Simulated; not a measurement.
# Mo2MnGeTe4, PBEsol +U: a self-consistent calculation at fixed positions

Program: an electronic-structure code (development build), plane waves with its own PAW datasets. The cell is a known structure type with other elements put in, at an estimated volume. It was generated, and needn't be a real material.

## Input

Lengths are in Å, energies in eV and positions fractional. Keys for the starting density, mixing and convergence are left out.

```yaml
crystal:
  lattice:
    - [-3.974872, 3.974872, 3.295277]
    - [3.974872, -3.974872, 3.295277]
    - [3.974872, 3.974872, -3.295277]
  atoms:
    - { symbol: Mo, position: [0.5, 0.0, 0.5] }
    - { symbol: Mo, position: [0.0, 0.5, 0.5] }
    - { symbol: Mn, position: [0.5, 0.5, 0.0] }
    - { symbol: Ge, position: [0.0, 0.0, 0.0] }
    - { symbol: Te, position: [0.40448, 0.40448, 0.34576] }
    - { symbol: Te, position: [0.59552, 0.94128, 0.0] }
    - { symbol: Te, position: [0.05872, 0.05872, 0.65424] }
    - { symbol: Te, position: [0.94128, 0.59552, 0.0] }
kpoints:
  mp_grid: { grid: [4, 4, 3], shift: [0.0, 0.0, 0.5] }
magnetization:
  spin_polarized: false
scf:
  occupations: { method: fermi_dirac }
  lower_state_search: "off"
hamiltonian:
  pseudopotentials: { kind: paw }
  xc: pbesol
  hubbard:
    projectors: all-electron-ortho-atomic
    sites: [{ species: Mn, l: d, u_eff: 2.51 }]
basis:
  ecutwfc: 420
```

## Result

- Free energy: -45510.8272 eV per cell, -5688.8534 eV per atom (its zero depends on the PAW datasets)
- Energy extrapolated to zero smearing: -45510.5807 eV per cell
- Valence electrons: 121
- k-points at the start of the run: 17
- Spin: not polarised

Electrons near each atom are the smooth valence density's integral over a sphere (radii in Å: Mo 1.40, Mn 1.40, Ge 1.40, Te 1.40). The spheres may overlap, only waves up to 11 Å⁻¹ are summed, and the values aren't ionic charges.

| Atom | Electrons |
|---|---|
| Mo 1 | 12.10 |
| Mo 2 | 12.10 |
| Mn 3 | 14.37 |
| Ge 4 | 13.34 |
| Te 5 | 14.12 |
| Te 6 | 14.12 |
| Te 7 | 14.12 |
| Te 8 | 14.12 |

Eigenvalues of the Hubbard occupation matrices (for one spin):

- Mn 3 3d: 0.25 0.47 0.49 0.89 0.91

Long-wave Fourier components of the smooth valence density, as its integral over the cell times exp(-iG·r), in electrons:

| h k l | d, Å | Re | Im |
|---|---|---|---|
| 0 0 1 | 5.621 | 14.1 | 0.00 |
| 1 -1 0 | 5.621 | 14.1 | 0.00 |
| 0 1 0 | 5.074 | 1.71 | 0.00 |
| 0 1 -1 | 5.074 | 1.71 | 0.00 |
| 1 0 0 | 5.074 | 1.71 | 0.00 |
| 1 0 -1 | 5.074 | 1.71 | 0.00 |
| 1 -1 1 | 3.975 | 16.5 | 0.00 |
| 1 -1 -1 | 3.975 | 16.5 | 0.00 |
| 1 1 -1 | 3.295 | -1.59 | 0.00 |
| 0 1 1 | 3.129 | -2.02 | 28.1 |
| 0 1 -2 | 3.129 | -2.02 | 28.1 |
| 1 0 1 | 3.129 | -2.02 | 28.1 |
| 1 0 -2 | 3.129 | -2.02 | 28.1 |
| 1 -2 0 | 3.129 | -2.02 | 28.1 |

This state isn't known to be the ground state.
